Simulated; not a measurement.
# Rb2Br6W, PBE: a self-consistent calculation at fixed positions

Program: an electronic-structure code (development build), plane waves with its own PAW datasets. The cell is strained, with displaced atoms. It was generated, and needn't be a real material.

## Input

Lengths are in Å, energies in eV and positions fractional. Keys for the starting density, mixing and convergence are left out.

```yaml
crystal:
  lattice:
    - [-0.172282, 5.050385, 5.207232]
    - [4.980315, -0.095681, 5.130632]
    - [4.987216, 4.980686, -0.102582]
  atoms:
    - { symbol: Rb, position: [0.262784, 0.224353, 0.26172] }
    - { symbol: Rb, position: [0.747883, 0.700058, 0.78944] }
    - { symbol: Br, position: [0.728708, 0.248055, 0.254385] }
    - { symbol: Br, position: [0.2415, 0.772149, 0.257864] }
    - { symbol: Br, position: [0.254858, 0.736978, 0.75251] }
    - { symbol: Br, position: [0.782981, 0.219032, 0.748416] }
    - { symbol: Br, position: [0.234248, 0.196853, 0.776061] }
    - { symbol: Br, position: [0.780638, 0.752162, 0.207458] }
    - { symbol: W, position: [0.015022, 0.010737, 0.981479] }
kpoints:
  mp_grid: { grid: [3, 3, 3], shift: [0.0, 0.5, 0.5] }
magnetization:
  spin_polarized: false
scf:
  occupations: { method: fermi_dirac }
  lower_state_search: "off"
hamiltonian:
  pseudopotentials: { kind: paw }
  xc: pbe
basis:
  ecutwfc: 420
```

## Result

- Free energy: -33626.0317 eV per cell, -3736.2257 eV per atom (its zero depends on the PAW datasets)
- Energy extrapolated to zero smearing: -33625.8920 eV per cell
- Valence electrons: 74
- k-points at the start of the run: 14
- Spin: not polarised

Electrons near each atom are the smooth valence density's integral over a sphere (radii in Å: Rb 1.40, Br 1.40, W 1.40). The spheres may overlap, only waves up to 11 Å⁻¹ are summed, and the values aren't ionic charges.

| Atom | Electrons |
|---|---|
| Rb 1 | 7.46 |
| Rb 2 | 7.46 |
| Br 3 | 6.12 |
| Br 4 | 6.15 |
| Br 5 | 6.14 |
| Br 6 | 6.25 |
| Br 7 | 6.52 |
| Br 8 | 6.16 |
| W 9 | 12.77 |

Long-wave Fourier components of the smooth valence density, as its integral over the cell times exp(-iG·r), in electrons:

| h k l | d, Å | Re | Im |
|---|---|---|---|
| 1 0 0 | 6.031 | 13.1 | -1.20 |
| 0 0 1 | 5.918 | 14.7 | 1.10 |
| 0 1 0 | 5.914 | 13.8 | -0.51 |
| 1 1 1 | 5.764 | 12.8 | -0.12 |
| 1 1 0 | 5.218 | 9.07 | -5.05 |
| 0 1 1 | 5.066 | 7.58 | 1.51 |
| 1 0 1 | 5.061 | 8.32 | 4.13 |
| 1 0 -1 | 3.700 | 11.5 | -0.87 |
| 0 1 -1 | 3.644 | 10.9 | 1.72 |
| 1 -1 0 | 3.640 | 11.1 | -3.83 |
| 2 1 1 | 3.622 | 11.4 | 0.07 |
| 1 2 1 | 3.573 | 11.1 | -1.78 |
| 1 1 2 | 3.523 | 10.7 | 1.27 |
| 2 1 0 | 3.164 | 5.90 | -2.20 |

This state isn't known to be the ground state.
